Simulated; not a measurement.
# Zn4Mg2O8, r2SCAN: a self-consistent calculation at fixed positions

Program: an electronic-structure code (development build), plane waves with its own PAW datasets. The cell is a known structure type with other elements put in, at an estimated volume. It was generated, and needn't be a real material.

## Input

Lengths are in Å, energies in eV and positions fractional. Keys for the starting density, mixing and convergence are left out.

```yaml
crystal:
  lattice:
    - [5.324333, 0.0, 0.0]
    - [0.0, 9.383859, 0.0]
    - [0.0, 0.0, 2.988993]
  atoms:
    - { symbol: Zn, position: [0.0622, 0.3222, 0.5] }
    - { symbol: Zn, position: [0.9378, 0.6778, 0.5] }
    - { symbol: Zn, position: [0.5622, 0.1778, 0.5] }
    - { symbol: Zn, position: [0.4378, 0.8222, 0.5] }
    - { symbol: Mg, position: [0.0, 0.0, 0.0] }
    - { symbol: Mg, position: [0.5, 0.5, 0.0] }
    - { symbol: O, position: [0.2295, 0.0433, 0.5] }
    - { symbol: O, position: [0.7705, 0.9567, 0.5] }
    - { symbol: O, position: [0.7295, 0.4567, 0.5] }
    - { symbol: O, position: [0.2705, 0.5433, 0.5] }
    - { symbol: O, position: [0.3722, 0.3141, 0.0] }
    - { symbol: O, position: [0.6278, 0.6859, 0.0] }
    - { symbol: O, position: [0.8722, 0.1859, 0.0] }
    - { symbol: O, position: [0.1278, 0.8141, 0.0] }
kpoints:
  mp_grid: { grid: [4, 2, 6], shift: [0.0, 0.0, 0.0] }
magnetization:
  spin_polarized: false
scf:
  occupations: { method: fermi_dirac }
  lower_state_search: "off"
hamiltonian:
  pseudopotentials: { kind: paw }
  xc: r2scan
basis:
  ecutwfc: 500
```

## Result

- Free energy: -21699.8259 eV per cell, -1549.9876 eV per atom (its zero depends on the PAW datasets)
- Energy extrapolated to zero smearing: -21699.5604 eV per cell
- Valence electrons: 116
- k-points at the start of the run: 24
- Spin: not polarised

Electrons near each atom are the smooth valence density's integral over a sphere (radii in Å: Zn 1.40, Mg 1.40, O 0.95). The spheres may overlap, only waves up to 11 Å⁻¹ are summed, and the values aren't ionic charges.

| Atom | Electrons |
|---|---|
| Zn 1 | 11.06 |
| Zn 2 | 11.06 |
| Zn 3 | 11.06 |
| Zn 4 | 11.06 |
| Mg 5 | 10.77 |
| Mg 6 | 10.77 |
| O 7 | 5.58 |
| O 8 | 5.58 |
| O 9 | 5.58 |
| O 10 | 5.58 |
| O 11 | 5.62 |
| O 12 | 5.62 |
| O 13 | 5.62 |
| O 14 | 5.62 |

Long-wave Fourier components of the smooth valence density, as its integral over the cell times exp(-iG·r), in electrons:

| h k l | d, Å | Re | Im |
|---|---|---|---|
| 0 2 0 | 4.692 | -4.31 | 0.00 |
| 1 1 0 | 4.631 | 9.11 | 0.00 |
| 1 -1 0 | 4.631 | 9.11 | 0.00 |
| 1 2 0 | 3.520 | 10.8 | 0.00 |
| 1 -2 0 | 3.520 | -10.8 | 0.00 |
| 0 0 1 | 2.989 | -18.9 | 0.00 |
| 1 3 0 | 2.697 | 32.9 | 0.00 |
| 1 -3 0 | 2.697 | 32.9 | 0.00 |
| 2 0 0 | 2.662 | 19.2 | 0.00 |
| 2 1 0 | 2.561 | -5.80 | 0.00 |
| 2 -1 0 | 2.561 | 5.80 | 0.00 |
| 0 2 1 | 2.521 | 7.66 | 0.00 |
| 0 2 -1 | 2.521 | 7.66 | 0.00 |
| 1 1 1 | 2.511 | 27.8 | 0.00 |

This state isn't known to be the ground state.
